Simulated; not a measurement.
# Zr2O6NH3, a composed functional: a self-consistent calculation at fixed positions

Program: an electronic-structure code (development build), plane waves with its own PAW datasets. The cell is a slab in vacuum. It was generated, and needn't be a real material.

## Input

Lengths are in Å, energies in eV and positions fractional. Keys for the starting density, mixing and convergence are left out.

```yaml
crystal:
  lattice:
    - [5.927704, 0.0, 0.0]
    - [3.148939, 5.083149, 0.0]
    - [0.0, 0.0, 18.64206139]
  atoms:
    - { symbol: Zr, position: [0.670371, 0.665021, 0.45874358] }
    - { symbol: Zr, position: [0.333457, 0.329094, 0.45908173] }
    - { symbol: O, position: [0.005793, 0.192377, 0.45740306] }
    - { symbol: O, position: [0.191904, 0.809945, 0.45595816] }
    - { symbol: O, position: [0.81278, 0.998522, 0.45934483] }
    - { symbol: "N", position: [0.999885, 0.995989, 0.45999525] }
    - { symbol: O, position: [0.447103, 0.00396, 0.54348027] }
    - { symbol: O, position: [0.999758, 0.540677, 0.54395989] }
    - { symbol: O, position: [0.552469, 0.451084, 0.54384948] }
    - { symbol: H, position: [0.302726, 0.003383, 0.54275566] }
    - { symbol: H, position: [0.998774, 0.694917, 0.54229071] }
    - { symbol: H, position: [0.695778, 0.29826, 0.54404184] }
kpoints:
  mp_grid: { grid: [4, 4, 1], shift: [0.0, 0.5, 0.0] }
magnetization:
  spin_polarized: false
scf:
  occupations: { method: fermi_dirac }
  lower_state_search: "off"
hamiltonian:
  pseudopotentials: { kind: paw }
  xc: { exchange: r2scan, correlation: pbe }
efield:
  axis: 3
  dipole_correction: true
basis:
  ecutwfc: 500
```

## Result

- Free energy: -12225.3513 eV per cell, -1018.7793 eV per atom (its zero depends on the PAW datasets)
- Energy extrapolated to zero smearing: -12225.2752 eV per cell
- Valence electrons: 68
- k-points at the start of the run: 8
- Spin: not polarised

Electrons near each atom are the smooth valence density's integral over a sphere (radii in Å: Zr 1.40, O 0.95, N 1.02, H 0.66). The spheres may overlap, only waves up to 11 Å⁻¹ are summed, and the values aren't ionic charges.

| Atom | Electrons |
|---|---|
| Zr 1 | 9.77 |
| Zr 2 | 9.78 |
| O 3 | 6.25 |
| O 4 | 6.50 |
| O 5 | 6.48 |
| N 6 | 8.40 |
| O 7 | 5.95 |
| O 8 | 5.88 |
| O 9 | 5.93 |
| H 10 | 1.41 |
| H 11 | 1.21 |
| H 12 | 1.41 |

Long-wave Fourier components of the smooth valence density, as its integral over the cell times exp(-iG·r), in electrons:

| h k l | d, Å | Re | Im |
|---|---|---|---|
| 0 0 1 | 18.642 | -64.6 | -6.17 |
| 0 0 2 | 9.321 | 55.3 | 11.1 |
| 0 0 3 | 6.214 | -41.9 | -14.2 |
| 1 1 0 | 5.201 | -1.18 | -0.55 |
| 0 1 0 | 5.083 | -0.48 | -0.51 |
| 1 0 0 | 5.039 | -0.15 | -0.16 |
| 1 1 1 | 5.010 | 1.04 | -1.95 |
| 1 1 -1 | 5.010 | 1.05 | 2.96 |
| 0 1 1 | 4.904 | 0.54 | -2.10 |
| 0 1 -1 | 4.904 | 0.19 | 3.10 |
| 1 0 1 | 4.864 | -0.07 | -2.50 |
| 1 0 -1 | 4.864 | 0.21 | 2.76 |
| 0 0 4 | 4.660 | 26.7 | 15.4 |
| 1 1 2 | 4.542 | -0.69 | 4.32 |

This state isn't known to be the ground state.
